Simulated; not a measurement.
# Rh2ZrB2, a composed functional: a self-consistent calculation at fixed positions

Program: an electronic-structure code (development build), plane waves with its own PAW datasets. The cell is a known structure type with other elements put in, at an estimated volume. It was generated, and needn't be a real material.

## Input

Lengths are in Å, energies in eV and positions fractional. Keys for the starting density, mixing and convergence are left out.

```yaml
crystal:
  lattice:
    - [0.0, 3.54076061, 0.0]
    - [3.54076061, 0.0, 0.0]
    - [1.7703808, 1.7703808, -5.08730015]
  atoms:
    - { symbol: Rh, position: [0.75, 0.25, 0.5] }
    - { symbol: Rh, position: [0.25, 0.75, 0.5] }
    - { symbol: Zr, position: [0.0, 0.0, 0.0] }
    - { symbol: B, position: [0.319, 0.319, 0.362] }
    - { symbol: B, position: [0.681, 0.681, 0.638] }
kpoints:
  mp_grid: { grid: [5, 5, 4], shift: [0.5, 0.5, 0.0] }
magnetization:
  spin_polarized: false
scf:
  occupations: { method: cold, width: 0.0435 }
  lower_state_search: "off"
hamiltonian:
  pseudopotentials: { kind: paw }
  xc: { exchange: { pbe: 0.79, rpw86: 0.21 }, correlation: pbe }
basis:
  ecutwfc: 420
```

## Result

- Free energy: -17327.8279 eV per cell, -3465.5656 eV per atom (its zero depends on the PAW datasets)
- Energy extrapolated to zero smearing: -17327.8276 eV per cell
- Valence electrons: 52
- k-points at the start of the run: 33
- Spin: not polarised

Electrons near each atom are the smooth valence density's integral over a sphere (radii in Å: Rh 1.40, Zr 1.40, B 1.15). The spheres may overlap, only waves up to 11 Å⁻¹ are summed, and the values aren't ionic charges.

| Atom | Electrons |
|---|---|
| Rh 1 | 17.72 |
| Rh 2 | 17.72 |
| Zr 3 | 9.82 |
| B 4 | 3.97 |
| B 5 | 3.97 |

Long-wave Fourier components of the smooth valence density, as its integral over the cell times exp(-iG·r), in electrons:

| h k l | d, Å | Re | Im |
|---|---|---|---|
| 0 0 1 | 5.087 | -22.5 | 0.00 |
| 0 1 0 | 3.344 | 5.20 | 0.00 |
| 0 1 1 | 3.344 | 5.19 | 0.00 |
| 1 0 0 | 3.344 | 5.20 | 0.00 |
| 1 0 1 | 3.344 | 5.19 | 0.00 |
| 0 0 2 | 2.544 | 22.6 | 0.00 |
| 1 1 1 | 2.504 | -11.4 | 0.00 |
| 1 -1 0 | 2.504 | -11.4 | 0.00 |
| 0 1 2 | 2.449 | 6.30 | 0.00 |
| 0 1 -1 | 2.449 | 6.31 | 0.00 |
| 1 0 2 | 2.449 | 6.30 | 0.00 |
| 1 0 -1 | 2.449 | 6.31 | 0.00 |
| 1 1 0 | 2.246 | 18.6 | 0.00 |
| 1 1 2 | 2.246 | 18.6 | 0.00 |

This state isn't known to be the ground state.
